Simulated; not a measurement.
# Zn6La2Ge3, PBEsol: a self-consistent calculation at fixed positions

Program: an electronic-structure code (development build), plane waves with its own PAW datasets. The cell is a known structure type with other elements put in, at an estimated volume. It was generated, and needn't be a real material.

## Input

Lengths are in Å, energies in eV and positions fractional. Keys for the starting density, mixing and convergence are left out.

```yaml
crystal:
  lattice:
    - [7.74987, 0.0, 0.0]
    - [-3.874935, 6.711586, 0.0]
    - [0.0, 0.0, 4.125343]
  atoms:
    - { symbol: Zn, position: [0.1909, 0.0, 0.0] }
    - { symbol: Zn, position: [0.8091, 0.8091, 0.0] }
    - { symbol: Zn, position: [0.0, 0.1909, 0.0] }
    - { symbol: La, position: [0.3333, 0.6667, 0.0] }
    - { symbol: La, position: [0.6667, 0.3333, 0.0] }
    - { symbol: Ge, position: [0.386, 0.0, 0.5] }
    - { symbol: Ge, position: [0.614, 0.614, 0.5] }
    - { symbol: Ge, position: [0.0, 0.386, 0.5] }
    - { symbol: Zn, position: [0.7132, 0.0, 0.5] }
    - { symbol: Zn, position: [0.2868, 0.2868, 0.5] }
    - { symbol: Zn, position: [0.0, 0.7132, 0.5] }
kpoints:
  mp_grid: { grid: [3, 3, 4], shift: [0.0, 0.0, 0.5] }
magnetization:
  spin_polarized: false
scf:
  occupations: { method: fermi_dirac, width: 0.0123 }
  lower_state_search: "off"
hamiltonian:
  pseudopotentials: { kind: paw }
  xc: pbesol
basis:
  ecutwfc: 420
```

## Result

- Free energy: -44773.5713 eV per cell, -4070.3247 eV per atom (its zero depends on the PAW datasets)
- Energy extrapolated to zero smearing: -44773.5712 eV per cell
- Valence electrons: 136
- k-points at the start of the run: 8
- Spin: not polarised

Electrons near each atom are the smooth valence density's integral over a sphere (radii in Å: Zn 1.40, La 1.40, Ge 1.40). The spheres may overlap, only waves up to 11 Å⁻¹ are summed, and the values aren't ionic charges.

| Atom | Electrons |
|---|---|
| Zn 1 | 11.40 |
| Zn 2 | 11.40 |
| Zn 3 | 11.40 |
| La 4 | 8.25 |
| La 5 | 8.25 |
| Ge 6 | 13.10 |
| Ge 7 | 13.10 |
| Ge 8 | 13.10 |
| Zn 9 | 11.19 |
| Zn 10 | 11.19 |
| Zn 11 | 11.19 |

Long-wave Fourier components of the smooth valence density, as its integral over the cell times exp(-iG·r), in electrons:

| h k l | d, Å | Re | Im |
|---|---|---|---|
| 0 1 0 | 6.712 | 9.75 | 0.00 |
| 1 0 0 | 6.712 | 9.75 | 0.00 |
| 1 -1 0 | 6.712 | 9.74 | 0.00 |
| 0 0 1 | 4.125 | -21.5 | 0.00 |
| 1 1 0 | 3.875 | -16.6 | -13.9 |
| 1 -2 0 | 3.875 | -16.6 | -13.9 |
| 2 -1 0 | 3.875 | -16.6 | 13.9 |
| 0 1 1 | 3.514 | 11.2 | 0.00 |
| 0 1 -1 | 3.514 | 11.2 | 0.00 |
| 1 0 1 | 3.514 | 11.2 | 0.00 |
| 1 0 -1 | 3.514 | 11.2 | 0.00 |
| 1 -1 1 | 3.514 | 11.2 | 0.00 |
| 1 -1 -1 | 3.514 | 11.2 | 0.00 |
| 0 2 0 | 3.356 | -2.91 | 0.00 |

This state isn't known to be the ground state.
